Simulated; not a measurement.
# Fe4Sb8, r2SCAN: a self-consistent calculation at fixed positions

Program: an electronic-structure code (development build), plane waves with its own PAW datasets. The cell is a slab in vacuum. It was generated, and needn't be a real material.

## Input

Lengths are in Å, energies in eV and positions fractional. Keys for the starting density, mixing and convergence are left out.

```yaml
crystal:
  lattice:
    - [5.963876, 0.0, 0.0]
    - [-0.07159, 6.462526, 0.0]
    - [0.0, 0.0, 21.55781905]
  atoms:
    - { symbol: Fe, position: [0.035918, 0.975925, 0.46582275] }
    - { symbol: Fe, position: [0.082384, 0.960826, 0.60571151] }
    - { symbol: Fe, position: [0.507075, 0.492705, 0.39428849] }
    - { symbol: Fe, position: [0.564651, 0.477316, 0.53304148] }
    - { symbol: Sb, position: [0.227998, 0.337575, 0.46691075] }
    - { symbol: Sb, position: [0.280105, 0.318926, 0.60384731] }
    - { symbol: Sb, position: [0.841343, 0.626789, 0.4654048] }
    - { symbol: Sb, position: [0.900807, 0.607041, 0.6032217] }
    - { symbol: Sb, position: [0.706702, 0.144399, 0.3955324] }
    - { symbol: Sb, position: [0.747852, 0.119738, 0.53190903] }
    - { symbol: Sb, position: [0.327497, 0.844043, 0.39919115] }
    - { symbol: Sb, position: [0.383955, 0.836713, 0.53579134] }
kpoints:
  mp_grid: { grid: [3, 3, 1], shift: [0.0, 0.0, 0.0] }
magnetization:
  spin_polarized: false
scf:
  occupations: { method: gaussian, width: 0.0943 }
  lower_state_search: "off"
hamiltonian:
  pseudopotentials: { kind: paw }
  xc: r2scan
efield:
  axis: 3
  dipole_correction: true
  amplitude: -0.072
basis:
  ecutwfc: 500
```

## Result

- Free energy: -69927.8569 eV per cell, -5827.3214 eV per atom (its zero depends on the PAW datasets)
- Energy extrapolated to zero smearing: -69927.8414 eV per cell
- Valence electrons: 184
- k-points at the start of the run: 5
- Spin: not polarised

Electrons near each atom are the smooth valence density's integral over a sphere (radii in Å: Fe 1.40, Sb 1.40). The spheres may overlap, only waves up to 11 Å⁻¹ are summed, and the values aren't ionic charges.

| Atom | Electrons |
|---|---|
| Fe 1 | 16.06 |
| Fe 2 | 15.58 |
| Fe 3 | 15.64 |
| Fe 4 | 16.09 |
| Sb 5 | 13.21 |
| Sb 6 | 13.13 |
| Sb 7 | 13.26 |
| Sb 8 | 13.11 |
| Sb 9 | 13.08 |
| Sb 10 | 13.26 |
| Sb 11 | 13.18 |
| Sb 12 | 13.23 |

Long-wave Fourier components of the smooth valence density, as its integral over the cell times exp(-iG·r), in electrons:

| h k l | d, Å | Re | Im |
|---|---|---|---|
| 0 0 1 | 21.558 | -161 | 0.05 |
| 0 0 2 | 10.779 | 103 | 0.09 |
| 0 0 3 | 7.186 | -35.6 | -0.43 |
| 0 1 0 | 6.463 | -0.49 | 0.34 |
| 0 1 1 | 6.190 | -0.01 | -0.66 |
| 0 1 -1 | 6.190 | 0.62 | -0.27 |
| 1 0 0 | 5.963 | -3.49 | -5.76 |
| 1 0 1 | 5.748 | 8.69 | 20.9 |
| 1 0 -1 | 5.748 | -3.07 | -13.4 |
| 0 1 2 | 5.543 | 0.49 | 0.83 |
| 0 1 -2 | 5.543 | -0.20 | 0.46 |
| 0 0 4 | 5.389 | -15.8 | 0.77 |
| 1 0 2 | 5.218 | -8.88 | -21.7 |
| 1 0 -2 | 5.218 | 6.72 | 24.4 |

This state isn't known to be the ground state.
